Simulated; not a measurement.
# Pd2La2Sb4, a composed functional: a self-consistent calculation at fixed positions

Program: an electronic-structure code (development build), plane waves with its own PAW datasets. The cell is a known structure type with other elements put in, at an estimated volume. It was generated, and needn't be a real material.

## Input

Lengths are in Å, energies in eV and positions fractional. Keys for the starting density, mixing and convergence are left out.

```yaml
crystal:
  lattice:
    - [4.25751881, 0.0, 0.0]
    - [0.0, 4.25751881, 0.0]
    - [0.0, 0.0, 10.53587048]
  atoms:
    - { symbol: Pd, position: [0.75, 0.25, 0.0] }
    - { symbol: Pd, position: [0.25, 0.75, 0.0] }
    - { symbol: La, position: [0.25, 0.25, 0.7651] }
    - { symbol: La, position: [0.75, 0.75, 0.2349] }
    - { symbol: Sb, position: [0.25, 0.25, 0.322] }
    - { symbol: Sb, position: [0.75, 0.75, 0.678] }
    - { symbol: Sb, position: [0.75, 0.25, 0.5] }
    - { symbol: Sb, position: [0.25, 0.75, 0.5] }
kpoints:
  mp_grid: { grid: [4, 4, 2], shift: [0.0, 0.0, 0.0] }
magnetization:
  spin_polarized: false
scf:
  occupations: { method: cold, width: 0.0534 }
  lower_state_search: "off"
hamiltonian:
  pseudopotentials: { kind: paw }
  xc:
    exchange: { pbe: { weight: 1.0, kappa: 1.199, mu: 0.1301 } }
    correlation: pbesol
basis:
  ecutwfc: 420
```

## Result

- Free energy: -51834.3778 eV per cell, -6479.2972 eV per atom (its zero depends on the PAW datasets)
- Energy extrapolated to zero smearing: -51834.3765 eV per cell
- Valence electrons: 118
- k-points at the start of the run: 12
- Spin: not polarised

Electrons near each atom are the smooth valence density's integral over a sphere (radii in Å: Pd 1.40, La 1.40, Sb 1.40). The spheres may overlap, only waves up to 11 Å⁻¹ are summed, and the values aren't ionic charges.

| Atom | Electrons |
|---|---|
| Pd 1 | 17.04 |
| Pd 2 | 17.04 |
| La 3 | 8.28 |
| La 4 | 8.28 |
| Sb 5 | 13.42 |
| Sb 6 | 13.42 |
| Sb 7 | 13.38 |
| Sb 8 | 13.38 |

Long-wave Fourier components of the smooth valence density, as its integral over the cell times exp(-iG·r), in electrons:

| h k l | d, Å | Re | Im |
|---|---|---|---|
| 0 0 1 | 10.536 | -4.25 | 0.00 |
| 0 0 2 | 5.268 | 25.4 | 0.00 |
| 0 1 1 | 3.947 | -7.77 | 0.00 |
| 0 1 -1 | 3.947 | 7.77 | 0.00 |
| 1 0 1 | 3.947 | -7.77 | 0.00 |
| 1 0 -1 | 3.947 | 7.77 | 0.00 |
| 0 0 3 | 3.512 | 23.0 | 0.00 |
| 0 1 2 | 3.311 | 16.8 | 0.00 |
| 0 1 -2 | 3.311 | -16.8 | 0.00 |
| 1 0 2 | 3.311 | 16.8 | 0.00 |
| 1 0 -2 | 3.311 | -16.8 | 0.00 |
| 1 1 0 | 3.010 | 15.3 | 0.00 |
| 1 -1 0 | 3.010 | -15.3 | 0.00 |
| 1 1 1 | 2.895 | 12.2 | 0.00 |

This state isn't known to be the ground state.
